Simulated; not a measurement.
# Ta2O, LDA: a self-consistent calculation at fixed positions

Program: an electronic-structure code (development build), plane waves with its own PAW datasets. The cell is a known structure type with other elements put in, then strained and with its atoms displaced. It was generated, and needn't be a real material.

## Input

Lengths are in Å, energies in eV and positions fractional. Keys for the starting density, mixing and convergence are left out.

```yaml
crystal:
  lattice:
    - [3.199903, 0.009513, -0.007007]
    - [-1.591712, 2.740337, -0.008042]
    - [-0.011159, -0.021232, 5.013383]
  atoms:
    - { symbol: Ta, position: [0.32142, 0.654419, 0.244044] }
    - { symbol: Ta, position: [0.680761, 0.338012, 0.746566] }
    - { symbol: O, position: [0.988012, 0.968087, 0.996087] }
kpoints:
  mp_grid: { grid: [6, 7, 4], shift: [0.5, 0.5, 0.5] }
magnetization:
  spin_polarized: false
scf:
  occupations: { method: cold, width: 0.2538 }
  lower_state_search: "off"
hamiltonian:
  pseudopotentials: { kind: paw }
  xc: lda
basis:
  ecutwfc: 420
```

## Result

- Free energy: -19920.4352 eV per cell, -6640.1451 eV per atom (its zero depends on the PAW datasets)
- Energy extrapolated to zero smearing: -19920.4337 eV per cell
- Valence electrons: 32
- k-points at the start of the run: 84
- Spin: not polarised

Electrons near each atom are the smooth valence density's integral over a sphere (radii in Å: Ta 1.40, O 0.95). The spheres may overlap, only waves up to 11 Å⁻¹ are summed, and the values aren't ionic charges.

| Atom | Electrons |
|---|---|
| Ta 1 | 11.23 |
| Ta 2 | 11.24 |
| O 3 | 5.77 |

Long-wave Fourier components of the smooth valence density, as its integral over the cell times exp(-iG·r), in electrons:

| h k l | d, Å | Re | Im |
|---|---|---|---|
| 0 0 1 | 5.013 | 5.31 | 0.13 |
| 1 0 0 | 2.772 | -1.02 | 0.34 |
| 1 -1 0 | 2.757 | -2.18 | -0.32 |
| 0 1 0 | 2.745 | -2.45 | 0.66 |
| 0 0 2 | 2.507 | -6.35 | -0.41 |
| 1 0 -1 | 2.434 | 12.4 | -0.14 |
| 1 0 1 | 2.417 | -5.11 | 0.18 |
| 1 -1 1 | 2.417 | 11.8 | -0.37 |
| 0 1 -1 | 2.416 | -4.51 | 0.72 |
| 1 -1 -1 | 2.416 | -4.61 | -0.06 |
| 0 1 1 | 2.399 | 11.4 | 1.22 |
| 1 0 -2 | 1.867 | 5.50 | -0.11 |
| 0 1 -2 | 1.859 | 5.73 | 0.31 |
| 1 -1 2 | 1.855 | 5.96 | -0.11 |

This state isn't known to be the ground state.
